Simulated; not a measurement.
# Si2Os2Hg, r2SCAN: a self-consistent calculation at fixed positions

Program: an electronic-structure code (development build), plane waves with its own PAW datasets. The cell is disordered. It was generated, and needn't be a real material.

## Input

Lengths are in Å, energies in eV and positions fractional. Keys for the starting density, mixing and convergence are left out.

```yaml
crystal:
  lattice:
    - [3.831554, 0.507726, -0.481646]
    - [-0.68308, 4.442335, -0.956162]
    - [-0.805159, -0.846214, 5.128945]
  atoms:
    - { symbol: Si, position: [0.00265, 0.440705, 0.528934] }
    - { symbol: Si, position: [0.766106, 0.253742, 0.88518] }
    - { symbol: Os, position: [0.287007, 0.904148, 0.928902] }
    - { symbol: Os, position: [0.393582, 0.503951, 0.233869] }
    - { symbol: Hg, position: [0.922813, 0.897751, 0.293432] }
kpoints:
  mp_grid: { grid: [5, 4, 4], shift: [0.5, 0.5, 0.0] }
magnetization:
  spin_polarized: false
scf:
  occupations: { method: fermi_dirac }
hamiltonian:
  pseudopotentials: { kind: paw }
  xc: r2scan
basis:
  ecutwfc: 500
```

## Result

- Free energy: -37896.6238 eV per cell, -7579.3248 eV per atom (its zero depends on the PAW datasets)
- Energy extrapolated to zero smearing: -37896.5622 eV per cell
- Valence electrons: 60
- k-points at the start of the run: 40
- Spin: not polarised

Electrons near each atom are the smooth valence density's integral over a sphere (radii in Å: Si 1.40, Os 1.40, Hg 1.40). The spheres may overlap, only waves up to 11 Å⁻¹ are summed, and the values aren't ionic charges.

| Atom | Electrons |
|---|---|
| Si 1 | 3.72 |
| Si 2 | 3.34 |
| Os 3 | 14.93 |
| Os 4 | 15.04 |
| Hg 5 | 19.06 |

Long-wave Fourier components of the smooth valence density, as its integral over the cell times exp(-iG·r), in electrons:

| h k l | d, Å | Re | Im |
|---|---|---|---|
| 0 0 1 | 4.714 | 7.67 | -20.7 |
| 0 1 0 | 4.306 | 8.39 | 13.6 |
| 0 1 -1 | 3.937 | -1.61 | -0.80 |
| 1 0 0 | 3.705 | 3.60 | -9.00 |
| 1 0 -1 | 3.480 | -10.9 | -6.08 |
| 1 -1 0 | 2.963 | 10.5 | -1.77 |
| 1 1 -1 | 2.949 | -15.9 | 0.66 |
| 0 1 1 | 2.738 | 8.75 | 4.18 |
| 1 1 0 | 2.676 | 14.1 | 7.22 |
| 1 0 1 | 2.556 | -2.29 | -11.9 |
| 1 -1 -1 | 2.515 | -12.2 | 14.8 |
| 1 -1 1 | 2.502 | -1.87 | -21.9 |
| 0 1 -2 | 2.461 | 9.18 | -13.7 |
| 0 0 2 | 2.357 | -10.3 | 9.15 |

This state isn't known to be the ground state.
